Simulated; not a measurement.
# CoO2, PBEsol with spin-orbit coupling: a self-consistent calculation at fixed positions

Program: an electronic-structure code (development build), plane waves with its own PAW datasets. The cell is a crystal's, with a point defect. It was generated, and needn't be a real material.

## Input

Lengths are in Å, energies in eV and positions fractional. Keys for the starting density, mixing and convergence are left out.

```yaml
crystal:
  lattice:
    - [1.434355, 2.461854, 0.015847]
    - [-1.454361, 2.473404, 0.017999]
    - [0.003089, -1.612578, 4.74592]
  atoms:
    - { symbol: Co, position: [0.067409, 0.93558, 0.963145], spin: 3, spin_axis: [0.35555, -0.52766, -0.77147] }
    - { symbol: O, position: [0.280297, 0.244819, 0.814551] }
    - { symbol: O, position: [0.779891, 0.696522, 0.238524] }
kpoints:
  mp_grid: { grid: [7, 7, 4], shift: [0.5, 0.5, 0.5] }
magnetization:
  noncollinear: true
  spin_orbit: true
scf:
  occupations: { method: cold, width: 0.1127 }
hamiltonian:
  pseudopotentials: { kind: paw_fr }
  xc: pbesol
basis:
  ecutwfc: 420
```

## Result

- Free energy: -6211.3072 eV per cell, -2070.4357 eV per atom (its zero depends on the PAW datasets)
- Energy extrapolated to zero smearing: -6211.3071 eV per cell
- Valence electrons: 29
- k-points at the start of the run: 196
- Spin: spinor wavefunctions
- Total spin moment of the cell: about (0.8, -0.6, -0.1) μB

Electrons near each atom are the smooth valence density's integral over a sphere (radii in Å: Co 1.39, O 0.95). The spheres may overlap, only waves up to 11 Å⁻¹ are summed, and the values aren't ionic charges. The spin moments are the program's own, under a smooth weight round each atom that overlaps its neighbours', so an atom can show some of a neighbour's spin and they needn't add up to the total.

| Atom | Electrons | Spin moment (x, y, z), μB |
|---|---|---|
| Co 1 | 17.97 | 0.57, -0.45, -0.06 |
| O 2 | 5.74 | 0.27, -0.21, -0.03 |
| O 3 | 5.38 | 0.10, -0.08, -0.01 |

Long-wave Fourier components of the smooth valence density, as the integral over the cell of the density times exp(-iG·r), in electrons:

| h k l | d, Å | Re | Im |
|---|---|---|---|
| 0 0 1 | 4.757 | 16.7 | 2.89 |
| 0 1 0 | 2.468 | 9.13 | 4.11 |
| 1 0 0 | 2.450 | 10.0 | -4.59 |
| 1 1 -1 | 2.426 | 10.0 | -2.76 |
| 0 0 2 | 2.378 | 3.69 | 6.97 |
| 0 1 -1 | 2.355 | 3.96 | -0.59 |
| 1 0 -1 | 2.342 | 1.57 | -6.41 |
| 1 1 0 | 2.342 | 3.75 | -0.18 |
| 0 1 1 | 2.056 | 13.5 | 5.88 |
| 1 0 1 | 2.044 | 15.0 | -3.89 |
| 1 1 -2 | 2.017 | 13.8 | -2.64 |
| 1 1 1 | 1.879 | 6.78 | 2.19 |
| 0 1 -2 | 1.874 | 7.45 | -1.34 |
| 1 0 -2 | 1.869 | 3.17 | -7.26 |

This state isn't known to be the ground state.
